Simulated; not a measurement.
# MnO3Er, HSE06: a self-consistent calculation at fixed positions

Program: an electronic-structure code (development build), plane waves with its own PAW datasets. The cell is a known structure type with other elements put in, at an estimated volume. It was generated, and needn't be a real material.

## Input

Lengths are in Å, energies in eV and positions fractional. Keys for the starting density, mixing and convergence are left out.

```yaml
crystal:
  lattice:
    - [3.726151, 0.0, 0.0]
    - [0.0, 3.726151, 0.0]
    - [0.0, 0.0, 3.726151]
  atoms:
    - { symbol: Mn, position: [0.5, 0.5, 0.5], spin: 4.5 }
    - { symbol: O, position: [0.5, 0.5, 0.0], spin: 0.0 }
    - { symbol: O, position: [0.0, 0.5, 0.5], spin: 0.0 }
    - { symbol: O, position: [0.5, 0.0, 0.5], spin: 0.0 }
    - { symbol: Er, position: [0.0, 0.0, 0.0], spin: 3.0 }
kpoints:
  mp_grid: { grid: [3, 3, 3], shift: [0, 0, 0] }
magnetization:
  spin_polarized: true
scf:
  occupations: { method: fermi_dirac }
hamiltonian:
  pseudopotentials: { kind: paw }
  xc: hse06
basis:
  ecutwfc: 420
```

## Result

The hybrid ran on the mesh above. Its free energy and density were then corrected to a 5×5×5 mesh, by adding the change that a PBE run showed between the two meshes.

- Free energy: -17691.5779 eV per cell, -3538.3156 eV per atom (its zero depends on the PAW datasets)
- Valence electrons: 55
- Spin: collinear
- Total spin moment of the cell: about 6.9 μB

Electrons near each atom are the smooth valence density's integral over a sphere (radii in Å: Mn 1.40, O 0.95, Er 1.40). The spheres may overlap, only waves up to 11 Å⁻¹ are summed, and the values aren't ionic charges. The spin moments are the program's own, from other spheres that don't overlap.

| Atom | Electrons | Spin moment, μB |
|---|---|---|
| Mn 1 | 16.42 | 3.26 |
| O 2 | 5.84 | 0.02 |
| O 3 | 5.84 | 0.02 |
| O 4 | 5.84 | 0.02 |
| Er 5 | 19.62 | 2.92 |

Long-wave Fourier components of the smooth valence density, as the integral over the cell of the density times exp(-iG·r), in electrons:

| h k l | d, Å | Re | Im |
|---|---|---|---|
| 0 0 1 | 3.726 | -0.37 | 0.00 |
| 0 1 0 | 3.726 | -0.37 | 0.00 |
| 1 0 0 | 3.726 | -0.36 | 0.00 |
| 0 1 1 | 2.635 | 18.4 | 0.00 |
| 0 1 -1 | 2.635 | 18.4 | 0.00 |
| 1 0 1 | 2.635 | 18.4 | 0.00 |
| 1 0 -1 | 2.635 | 18.4 | 0.00 |
| 1 1 0 | 2.635 | 18.4 | 0.00 |
| 1 -1 0 | 2.635 | 18.4 | 0.00 |
| 1 1 1 | 2.151 | 13.0 | 0.00 |
| 1 1 -1 | 2.151 | 13.0 | 0.00 |
| 1 -1 1 | 2.151 | 13.0 | 0.00 |
| 1 -1 -1 | 2.151 | 13.0 | 0.00 |
| 0 0 2 | 1.863 | 24.5 | 0.00 |

This state isn't known to be the ground state. The atoms' spin moments are those before the correction to the finer mesh. A hybrid can settle in a wrong state on a partly filled d or f shell, so these values are doubtful.
